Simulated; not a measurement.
# Th4Se8, r2SCAN: a self-consistent calculation at fixed positions

Program: an electronic-structure code (development build), plane waves with its own PAW datasets. The cell is a known structure type with other elements put in, at an estimated volume. It was generated, and needn't be a real material.

## Input

Lengths are in Å, energies in eV and positions fractional. Keys for the starting density, mixing and convergence are left out.

```yaml
crystal:
  lattice:
    - [9.105086, 0.0, 0.0]
    - [0.0, 7.674392, 0.0]
    - [0.0, 0.0, 4.508692]
  atoms:
    - { symbol: Th, position: [0.125, 0.25, 0.25] }
    - { symbol: Th, position: [0.875, 0.75, 0.75] }
    - { symbol: Th, position: [0.625, 0.25, 0.75] }
    - { symbol: Th, position: [0.375, 0.75, 0.25] }
    - { symbol: Se, position: [0.068, 0.85, 0.25] }
    - { symbol: Se, position: [0.932, 0.15, 0.75] }
    - { symbol: Se, position: [0.568, 0.65, 0.75] }
    - { symbol: Se, position: [0.432, 0.35, 0.25] }
    - { symbol: Se, position: [0.82, 0.465, 0.25] }
    - { symbol: Se, position: [0.18, 0.535, 0.75] }
    - { symbol: Se, position: [0.32, 0.035, 0.75] }
    - { symbol: Se, position: [0.68, 0.965, 0.25] }
kpoints:
  mp_grid: { grid: [2, 3, 4], shift: [0.0, 0.5, 0.5] }
magnetization:
  spin_polarized: false
scf:
  occupations: { method: fermi_dirac }
  lower_state_search: "off"
hamiltonian:
  pseudopotentials: { kind: paw }
  xc: r2scan
basis:
  ecutwfc: 500
```

## Result

- Free energy: -96827.1574 eV per cell, -8068.9298 eV per atom (its zero depends on the PAW datasets)
- Energy extrapolated to zero smearing: -96827.1568 eV per cell
- Valence electrons: 176
- k-points at the start of the run: 8
- Spin: not polarised

Electrons near each atom are the smooth valence density's integral over a sphere (radii in Å: Th 1.40, Se 1.40). The spheres may overlap, only waves up to 11 Å⁻¹ are summed, and the values aren't ionic charges.

| Atom | Electrons |
|---|---|
| Th 1 | 8.41 |
| Th 2 | 8.41 |
| Th 3 | 8.41 |
| Th 4 | 8.41 |
| Se 5 | 15.23 |
| Se 6 | 15.23 |
| Se 7 | 15.23 |
| Se 8 | 15.23 |
| Se 9 | 15.06 |
| Se 10 | 15.06 |
| Se 11 | 15.06 |
| Se 12 | 15.06 |

Long-wave Fourier components of the smooth valence density, as its integral over the cell times exp(-iG·r), in electrons:

| h k l | d, Å | Re | Im |
|---|---|---|---|
| 1 1 0 | 5.868 | 6.90 | 0.00 |
| 1 -1 0 | 5.868 | 6.90 | 0.00 |
| 2 0 0 | 4.553 | 1.19 | 0.00 |
| 1 0 1 | 4.040 | 8.22 | 0.00 |
| 1 0 -1 | 4.040 | -8.22 | 0.00 |
| 2 1 0 | 3.915 | 16.4 | 0.00 |
| 2 -1 0 | 3.915 | -16.4 | 0.00 |
| 0 2 0 | 3.837 | 7.28 | 0.00 |
| 1 1 1 | 3.575 | 16.8 | 0.00 |
| 1 1 -1 | 3.575 | -16.8 | 0.00 |
| 1 -1 1 | 3.575 | -16.8 | 0.00 |
| 1 -1 -1 | 3.575 | 16.8 | 0.00 |
| 1 2 0 | 3.536 | 0.53 | 0.00 |
| 1 -2 0 | 3.536 | -0.53 | 0.00 |

This state isn't known to be the ground state.
